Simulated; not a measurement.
# Pt4In2Sr4, r2SCAN: a self-consistent calculation at fixed positions

Program: an electronic-structure code (development build), plane waves with its own PAW datasets. The cell is a slab in vacuum. It was generated, and needn't be a real material.

## Input

Lengths are in Å, energies in eV and positions fractional. Keys for the starting density, mixing and convergence are left out.

```yaml
crystal:
  lattice:
    - [8.340498, 0.0, 0.0]
    - [1.194525, -5.964288, 0.0]
    - [0.0, 0.0, 14.561736]
  atoms:
    - { symbol: Pt, position: [0.037096, 0.382603, 0.24254] }
    - { symbol: Pt, position: [0.515752, 0.93272, 0.131846] }
    - { symbol: Pt, position: [0.00662, 0.03899, 0.027648] }
    - { symbol: Pt, position: [0.507248, 0.444369, 0.136313] }
    - { symbol: In, position: [0.730541, 0.159986, 0.178887] }
    - { symbol: In, position: [0.276266, 0.262593, 0.095209] }
    - { symbol: Sr, position: [0.701567, 0.692838, 0.324678] }
    - { symbol: Sr, position: [0.87356, 0.629501, 0.064133] }
    - { symbol: Sr, position: [0.379718, 0.28919, 0.319481] }
    - { symbol: Sr, position: [0.191447, 0.77476, 0.199179] }
kpoints:
  mp_grid: { grid: [3, 3, 1], shift: [0.0, 0.0, 0.0] }
magnetization:
  spin_polarized: false
scf:
  occupations: { method: gaussian, width: 0.0613 }
  lower_state_search: "off"
hamiltonian:
  pseudopotentials: { kind: paw }
  xc: r2scan
basis:
  ecutwfc: 500
```

## Result

- Free energy: -75592.2248 eV per cell, -7559.2225 eV per atom (its zero depends on the PAW datasets)
- Energy extrapolated to zero smearing: -75592.2203 eV per cell
- Valence electrons: 138
- k-points at the start of the run: 5
- Spin: not polarised

Electrons near each atom are the smooth valence density's integral over a sphere (radii in Å: Pt 1.40, In 1.40, Sr 1.40). The spheres may overlap, only waves up to 11 Å⁻¹ are summed, and the values aren't ionic charges.

| Atom | Electrons |
|---|---|
| Pt 1 | 16.92 |
| Pt 2 | 16.97 |
| Pt 3 | 16.83 |
| Pt 4 | 17.13 |
| In 5 | 11.68 |
| In 6 | 11.61 |
| Sr 7 | 7.94 |
| Sr 8 | 8.00 |
| Sr 9 | 8.03 |
| Sr 10 | 8.06 |

Long-wave Fourier components of the smooth valence density, as its integral over the cell times exp(-iG·r), in electrons:

| h k l | d, Å | Re | Im |
|---|---|---|---|
| 0 0 1 | 14.562 | 61.2 | -95.5 |
| 1 0 0 | 8.178 | -3.36 | -1.82 |
| 0 0 2 | 7.281 | -19.3 | -57.9 |
| 1 0 1 | 7.130 | 1.56 | 8.50 |
| 1 0 -1 | 7.130 | 4.21 | -12.4 |
| 0 1 0 | 5.964 | -0.31 | -20.8 |
| 0 1 1 | 5.519 | -2.00 | 0.84 |
| 0 1 -1 | 5.519 | 29.7 | -18.7 |
| 1 0 2 | 5.438 | 7.52 | 15.6 |
| 1 0 -2 | 5.438 | 11.4 | -14.8 |
| 1 1 0 | 5.344 | -9.90 | 0.92 |
| 1 1 1 | 5.017 | 10.7 | 13.3 |
| 1 1 -1 | 5.017 | 5.74 | -12.9 |
| 0 0 3 | 4.854 | -15.4 | -16.7 |

This state isn't known to be the ground state.
